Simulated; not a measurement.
# Al4Ru4Ge4, r2SCAN with spin-orbit coupling: a self-consistent calculation at fixed positions

Program: an electronic-structure code (development build), plane waves with its own PAW datasets. The cell is a known structure type with other elements put in, at an estimated volume. It was generated, and needn't be a real material.

## Input

Lengths are in Å, energies in eV and positions fractional. Keys for the starting density, mixing and convergence are left out.

```yaml
crystal:
  lattice:
    - [6.478083, 0.0, 0.0]
    - [0.0, 4.074064, 0.0]
    - [0.0, 0.0, 6.946795]
  atoms:
    - { symbol: Al, position: [0.00194, 0.25, 0.68763] }
    - { symbol: Al, position: [0.49806, 0.75, 0.18763] }
    - { symbol: Al, position: [0.50194, 0.25, 0.81237] }
    - { symbol: Al, position: [0.99806, 0.75, 0.31237] }
    - { symbol: Ru, position: [0.34605, 0.25, 0.44589] }
    - { symbol: Ru, position: [0.15395, 0.75, 0.94589] }
    - { symbol: Ru, position: [0.84605, 0.25, 0.05411] }
    - { symbol: Ru, position: [0.65395, 0.75, 0.55411] }
    - { symbol: Ge, position: [0.21043, 0.25, 0.11862] }
    - { symbol: Ge, position: [0.28957, 0.75, 0.61862] }
    - { symbol: Ge, position: [0.71043, 0.25, 0.38138] }
    - { symbol: Ge, position: [0.78957, 0.75, 0.88138] }
kpoints:
  mp_grid: { grid: [3, 5, 3], shift: [0.5, 0.5, 0.0] }
magnetization:
  noncollinear: true
  spin_orbit: true
scf:
  occupations: { method: cold, width: 0.1557 }
hamiltonian:
  pseudopotentials: { kind: paw_fr }
  xc: r2scan
basis:
  ecutwfc: 500
```

## Result

- Free energy: -42900.4480 eV per cell, -3575.0373 eV per atom (its zero depends on the PAW datasets)
- Energy extrapolated to zero smearing: -42900.4542 eV per cell
- Valence electrons: 132
- k-points at the start of the run: 12
- Spin: spinor wavefunctions, with every site's spin moment under 0.01 μB

Electrons near each atom are the smooth valence density's integral over a sphere (radii in Å: Al 1.40, Ru 1.40, Ge 1.40). The spheres may overlap, only waves up to 11 Å⁻¹ are summed, and the values aren't ionic charges.

| Atom | Electrons |
|---|---|
| Al 1 | 1.95 |
| Al 2 | 1.95 |
| Al 3 | 1.95 |
| Al 4 | 1.95 |
| Ru 5 | 15.51 |
| Ru 6 | 15.51 |
| Ru 7 | 15.51 |
| Ru 8 | 15.51 |
| Ge 9 | 13.57 |
| Ge 10 | 13.57 |
| Ge 11 | 13.57 |
| Ge 12 | 13.57 |

Long-wave Fourier components of the smooth valence density, as its integral over the cell times exp(-iG·r), in electrons:

| h k l | d, Å | Re | Im |
|---|---|---|---|
| 1 0 1 | 4.738 | 33.9 | 0.00 |
| 1 0 -1 | 4.738 | 33.9 | 0.00 |
| 0 1 1 | 3.514 | -40.3 | 0.00 |
| 0 1 -1 | 3.514 | 40.3 | 0.00 |
| 0 0 2 | 3.473 | 35.2 | 0.00 |
| 2 0 0 | 3.239 | -47.8 | 0.00 |
| 1 1 1 | 3.089 | 3.02 | 0.00 |
| 1 1 -1 | 3.089 | 3.02 | 0.00 |
| 1 -1 1 | 3.089 | -3.02 | 0.00 |
| 1 -1 -1 | 3.089 | -3.02 | 0.00 |
| 1 0 2 | 3.061 | -17.4 | 0.00 |
| 1 0 -2 | 3.061 | 17.4 | 0.00 |
| 2 0 1 | 2.936 | -0.44 | 0.00 |
| 2 0 -1 | 2.936 | 0.44 | 0.00 |

This state isn't known to be the ground state.
